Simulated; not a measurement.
# Zr8Ir16, a composed functional: a self-consistent calculation at fixed positions

Program: an electronic-structure code (development build), plane waves with its own PAW datasets. The cell is disordered. It was generated, and needn't be a real material.

## Input

Lengths are in Å, energies in eV and positions fractional. Keys for the starting density, mixing and convergence are left out.

```yaml
crystal:
  lattice:
    - [7.693052, -0.149844, 1.053104]
    - [0.937888, 7.255713, -0.335329]
    - [0.085865, 1.833654, 7.889704]
  atoms:
    - { symbol: Zr, position: [0.121721, 0.934969, 0.571297] }
    - { symbol: Zr, position: [0.097738, 0.66196, 0.883024] }
    - { symbol: Zr, position: [0.243443, 0.194048, 0.929826] }
    - { symbol: Zr, position: [0.832246, 0.222167, 0.571507] }
    - { symbol: Zr, position: [0.095837, 0.909886, 0.200031] }
    - { symbol: Zr, position: [0.548656, 0.969093, 0.165559] }
    - { symbol: Zr, position: [0.713562, 0.652427, 0.838444] }
    - { symbol: Zr, position: [0.265311, 0.203221, 0.286864] }
    - { symbol: Ir, position: [0.369391, 0.668962, 0.302294] }
    - { symbol: Ir, position: [0.82817, 0.726134, 0.148783] }
    - { symbol: Ir, position: [0.411784, 0.566579, 0.707598] }
    - { symbol: Ir, position: [0.798499, 0.116386, 0.28261] }
    - { symbol: Ir, position: [0.996725, 0.624538, 0.504566] }
    - { symbol: Ir, position: [0.957314, 0.373045, 0.796522] }
    - { symbol: Ir, position: [0.11121, 0.541539, 0.218012] }
    - { symbol: Ir, position: [0.201471, 0.337375, 0.575613] }
    - { symbol: Ir, position: [0.645386, 0.014423, 0.830219] }
    - { symbol: Ir, position: [0.491849, 0.156571, 0.57789] }
    - { symbol: Ir, position: [0.957071, 0.019444, 0.889506] }
    - { symbol: Ir, position: [0.567563, 0.324543, 0.911259] }
    - { symbol: Ir, position: [0.565587, 0.381679, 0.208538] }
    - { symbol: Ir, position: [0.62958, 0.528573, 0.450673] }
    - { symbol: Ir, position: [0.887621, 0.403624, 0.093535] }
    - { symbol: Ir, position: [0.36704, 0.886811, 0.790023] }
kpoints:
  mp_grid: { grid: [3, 3, 3], shift: [0.5, 0.5, 0.0] }
magnetization:
  spin_polarized: false
scf:
  occupations: { method: fermi_dirac }
  lower_state_search: "off"
hamiltonian:
  pseudopotentials: { kind: paw }
  xc: { exchange: r2scan, correlation: pbe }
basis:
  ecutwfc: 500
```

## Result

- Free energy: -224699.8703 eV per cell, -9362.4946 eV per atom (its zero depends on the PAW datasets)
- Energy extrapolated to zero smearing: -224699.4975 eV per cell
- Valence electrons: 368
- k-points at the start of the run: 14
- Spin: not polarised

Electrons near each atom are the smooth valence density's integral over a sphere (radii in Å: Zr 1.40, Ir 1.40). The spheres may overlap, only waves up to 11 Å⁻¹ are summed, and the values aren't ionic charges.

| Atom | Electrons |
|---|---|
| Zr 1 | 10.10 |
| Zr 2 | 10.27 |
| Zr 3 | 10.16 |
| Zr 4 | 10.23 |
| Zr 5 | 10.30 |
| Zr 6 | 10.16 |
| Zr 7 | 10.07 |
| Zr 8 | 10.32 |
| Ir 9 | 16.06 |
| Ir 10 | 16.19 |
| Ir 11 | 16.08 |
| Ir 12 | 16.14 |
| Ir 13 | 15.99 |
| Ir 14 | 16.54 |
| Ir 15 | 16.41 |
| Ir 16 | 16.22 |
| Ir 17 | 16.45 |
| Ir 18 | 16.06 |
| Ir 19 | 16.18 |
| Ir 20 | 16.20 |
| Ir 21 | 16.20 |
| Ir 22 | 16.01 |
| Ir 23 | 16.43 |
| Ir 24 | 16.20 |

Long-wave Fourier components of the smooth valence density, as its integral over the cell times exp(-iG·r), in electrons:

| h k l | d, Å | Re | Im |
|---|---|---|---|
| 0 0 1 | 7.907 | 10.3 | 5.82 |
| 1 0 0 | 7.668 | 4.67 | 8.90 |
| 0 1 0 | 7.181 | -26.7 | -21.7 |
| 1 0 1 | 5.876 | 22.1 | 15.2 |
| 0 1 1 | 5.830 | 27.8 | 22.3 |
| 1 1 0 | 5.460 | 8.19 | 13.6 |
| 1 0 -1 | 5.196 | -0.09 | 33.8 |
| 1 -1 0 | 5.047 | -20.9 | -11.6 |
| 1 1 1 | 5.029 | 6.58 | -11.3 |
| 0 1 -1 | 4.917 | 4.36 | -15.3 |
| 1 -1 -1 | 4.331 | 5.96 | 1.22 |
| 1 -1 1 | 4.182 | -15.3 | -9.04 |
| 1 1 -1 | 4.098 | -20.1 | 4.64 |
| 0 0 2 | 3.953 | -41.3 | 5.26 |

This state isn't known to be the ground state.
